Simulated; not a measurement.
# SmMg2Si2, r2SCAN: a self-consistent calculation at fixed positions

Program: an electronic-structure code (development build), plane waves with its own PAW datasets. The cell is a known structure type with other elements put in, then strained and with its atoms displaced. It was generated, and needn't be a real material.

## Input

Lengths are in Å, energies in eV and positions fractional. Keys for the starting density, mixing and convergence are left out.

```yaml
crystal:
  lattice:
    - [4.237014, -0.008152, 0.003521]
    - [-2.125566, 3.676918, -0.000349]
    - [0.005633, 0.002608, 6.797875]
  atoms:
    - { symbol: Sm, position: [0.020352, 0.97157, 0.994227] }
    - { symbol: Mg, position: [0.311697, 0.606445, 0.625023] }
    - { symbol: Mg, position: [0.596181, 0.320854, 0.348081] }
    - { symbol: Si, position: [0.334827, 0.718028, 0.239289] }
    - { symbol: Si, position: [0.690032, 0.354383, 0.757482] }
kpoints:
  mp_grid: { grid: [5, 5, 3], shift: [0.5, 0.0, 0.5] }
magnetization:
  spin_polarized: false
scf:
  occupations: { method: fermi_dirac, width: 0.031 }
  lower_state_search: standard
hamiltonian:
  pseudopotentials: { kind: paw }
  xc: r2scan
basis:
  ecutwfc: 500
```

## Result

- Free energy: -13384.4929 eV per cell, -2676.8986 eV per atom (its zero depends on the PAW datasets)
- Energy extrapolated to zero smearing: -13384.4826 eV per cell
- Valence electrons: 44
- k-points at the start of the run: 38
- Spin: not polarised

Electrons near each atom are the smooth valence density's integral over a sphere (radii in Å: Sm 1.40, Mg 1.40, Si 1.40). The spheres may overlap, only waves up to 11 Å⁻¹ are summed, and the values aren't ionic charges.

| Atom | Electrons |
|---|---|
| Sm 1 | 13.77 |
| Mg 2 | 9.15 |
| Mg 3 | 9.19 |
| Si 4 | 3.50 |
| Si 5 | 3.42 |

Long-wave Fourier components of the smooth valence density, as its integral over the cell times exp(-iG·r), in electrons:

| h k l | d, Å | Re | Im |
|---|---|---|---|
| 0 0 1 | 6.798 | 2.49 | -0.49 |
| 1 -1 0 | 3.676 | 4.16 | -3.69 |
| 0 1 0 | 3.673 | -0.73 | 0.03 |
| 1 0 0 | 3.664 | -0.67 | -3.96 |
| 0 0 2 | 3.399 | 4.04 | 0.21 |
| 1 -1 1 | 3.235 | 2.09 | -3.42 |
| 0 1 1 | 3.232 | 8.68 | 0.48 |
| 1 -1 -1 | 3.232 | 19.5 | -3.78 |
| 0 1 -1 | 3.230 | 21.1 | 4.07 |
| 1 0 1 | 3.228 | 20.3 | 4.69 |
| 1 0 -1 | 3.223 | 8.74 | -2.34 |
| 1 -1 2 | 2.497 | 20.2 | 1.55 |
| 0 1 2 | 2.496 | 17.9 | 6.00 |
| 1 -1 -2 | 2.494 | -4.82 | -1.25 |

This state isn't known to be the ground state.
